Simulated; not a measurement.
# YAs, r2SCAN: a self-consistent calculation at fixed positions

Program: an electronic-structure code (development build), plane waves with its own PAW datasets. The cell is a crystal's, with a point defect. It was generated, and needn't be a real material.

## Input

Lengths are in Å, energies in eV and positions fractional. Keys for the starting density, mixing and convergence are left out.

```yaml
crystal:
  lattice:
    - [-0.152452, 2.879926, 2.95888]
    - [2.688866, 0.004648, 2.801781]
    - [2.805743, 2.839704, -0.11223]
  atoms:
    - { symbol: "Y", position: [0.021507, 0.939591, 0.070073] }
    - { symbol: As, position: [0.559379, 0.392508, 0.505119] }
kpoints:
  mp_grid: { grid: [5, 6, 5], shift: [0.5, 0.5, 0.5] }
magnetization:
  spin_polarized: false
scf:
  occupations: { method: fermi_dirac }
  lower_state_search: "off"
hamiltonian:
  pseudopotentials: { kind: paw }
  xc: r2scan
basis:
  ecutwfc: 500
```

## Result

- Free energy: -8727.4628 eV per cell, -4363.7314 eV per atom (its zero depends on the PAW datasets)
- Energy extrapolated to zero smearing: -8727.4623 eV per cell
- Valence electrons: 26
- k-points at the start of the run: 75
- Spin: not polarised

Electrons near each atom are the smooth valence density's integral over a sphere (radii in Å: Y 1.40, As 1.40). The spheres may overlap, only waves up to 11 Å⁻¹ are summed, and the values aren't ionic charges.

| Atom | Electrons |
|---|---|
| Y 1 | 8.93 |
| As 2 | 14.41 |

Long-wave Fourier components of the smooth valence density, as the integral over the cell of the density times exp(-iG·r), in electrons:

| h k l | d, Å | Re | Im |
|---|---|---|---|
| 1 0 0 | 3.447 | -4.34 | 3.25 |
| 0 0 1 | 3.384 | -5.61 | -2.20 |
| 1 1 1 | 3.213 | -4.71 | -3.96 |
| 0 1 0 | 3.207 | -3.04 | -4.56 |
| 1 1 0 | 2.926 | 14.5 | 4.22 |
| 1 0 1 | 2.857 | 13.2 | -6.55 |
| 0 1 1 | 2.814 | 12.5 | 5.56 |
| 1 0 -1 | 2.130 | 10.2 | -1.60 |
| 2 1 1 | 2.059 | 10.2 | -1.73 |
| 0 1 -1 | 2.030 | 7.50 | 6.84 |
| 1 -1 0 | 2.017 | 6.04 | -7.61 |
| 1 1 2 | 1.994 | 9.13 | 0.01 |
| 1 2 1 | 1.940 | 6.64 | 6.07 |
| 2 1 0 | 1.812 | -4.02 | 0.71 |

This state isn't known to be the ground state.
